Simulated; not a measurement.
# Al2Sn3Y, a composed functional: a self-consistent calculation at fixed positions

Program: an electronic-structure code (development build), plane waves with its own PAW datasets. The cell is a crystal's, with a point defect. It was generated, and needn't be a real material.

## Input

Lengths are in Å, energies in eV and positions fractional. Keys for the starting density, mixing and convergence are left out.

```yaml
crystal:
  lattice:
    - [2.753798, 4.860419, -0.075326]
    - [-2.87028, 4.92767, -0.035577]
    - [-0.032292, -0.052018, 4.676213]
  atoms:
    - { symbol: Al, position: [0.352445, 0.300882, 0.978151] }
    - { symbol: Al, position: [0.666474, 0.647545, 0.995578] }
    - { symbol: Sn, position: [0.008977, 0.986184, 0.990748] }
    - { symbol: Sn, position: [0.510724, 0.473643, 0.506269] }
    - { symbol: Sn, position: [0.480842, 0.00589, 0.512719] }
    - { symbol: "Y", position: [0.980903, 0.507868, 0.477763] }
kpoints:
  mp_grid: { grid: [4, 4, 4], shift: [0.5, 0.0, 0.0] }
magnetization:
  spin_polarized: false
scf:
  occupations: { method: fermi_dirac }
  lower_state_search: "off"
hamiltonian:
  pseudopotentials: { kind: paw }
  xc: { exchange: r2scan, correlation: pbe }
basis:
  ecutwfc: 500
```

## Result

- Free energy: -23052.3683 eV per cell, -3842.0614 eV per atom (its zero depends on the PAW datasets)
- Energy extrapolated to zero smearing: -23052.3208 eV per cell
- Valence electrons: 59
- k-points at the start of the run: 32
- Spin: not polarised

Electrons near each atom are the smooth valence density's integral over a sphere (radii in Å: Al 1.40, Sn 1.40, Y 1.40). The spheres may overlap, only waves up to 11 Å⁻¹ are summed, and the values aren't ionic charges.

| Atom | Electrons |
|---|---|
| Al 1 | 2.12 |
| Al 2 | 2.13 |
| Sn 3 | 12.09 |
| Sn 4 | 12.54 |
| Sn 5 | 12.54 |
| Y 6 | 9.29 |

Long-wave Fourier components of the smooth valence density, as its integral over the cell times exp(-iG·r), in electrons:

| h k l | d, Å | Re | Im |
|---|---|---|---|
| 0 1 0 | 4.926 | 1.61 | -1.14 |
| 1 1 0 | 4.892 | 1.43 | -0.26 |
| 1 0 0 | 4.825 | -4.79 | -0.13 |
| 0 0 1 | 4.675 | -15.6 | 1.07 |
| 1 1 -1 | 3.419 | 14.4 | -0.43 |
| 1 0 -1 | 3.398 | 19.8 | 0.78 |
| 0 1 1 | 3.393 | 14.3 | 3.89 |
| 0 1 -1 | 3.389 | 13.9 | 0.52 |
| 1 1 1 | 3.342 | 13.9 | 1.40 |
| 1 0 1 | 3.319 | 20.1 | -2.11 |
| 1 2 0 | 2.851 | -1.84 | -1.16 |
| 1 -1 0 | 2.811 | 3.46 | -5.04 |
| 2 1 0 | 2.792 | 3.51 | 0.22 |
| 0 2 0 | 2.463 | 23.7 | 2.40 |

This state isn't known to be the ground state.
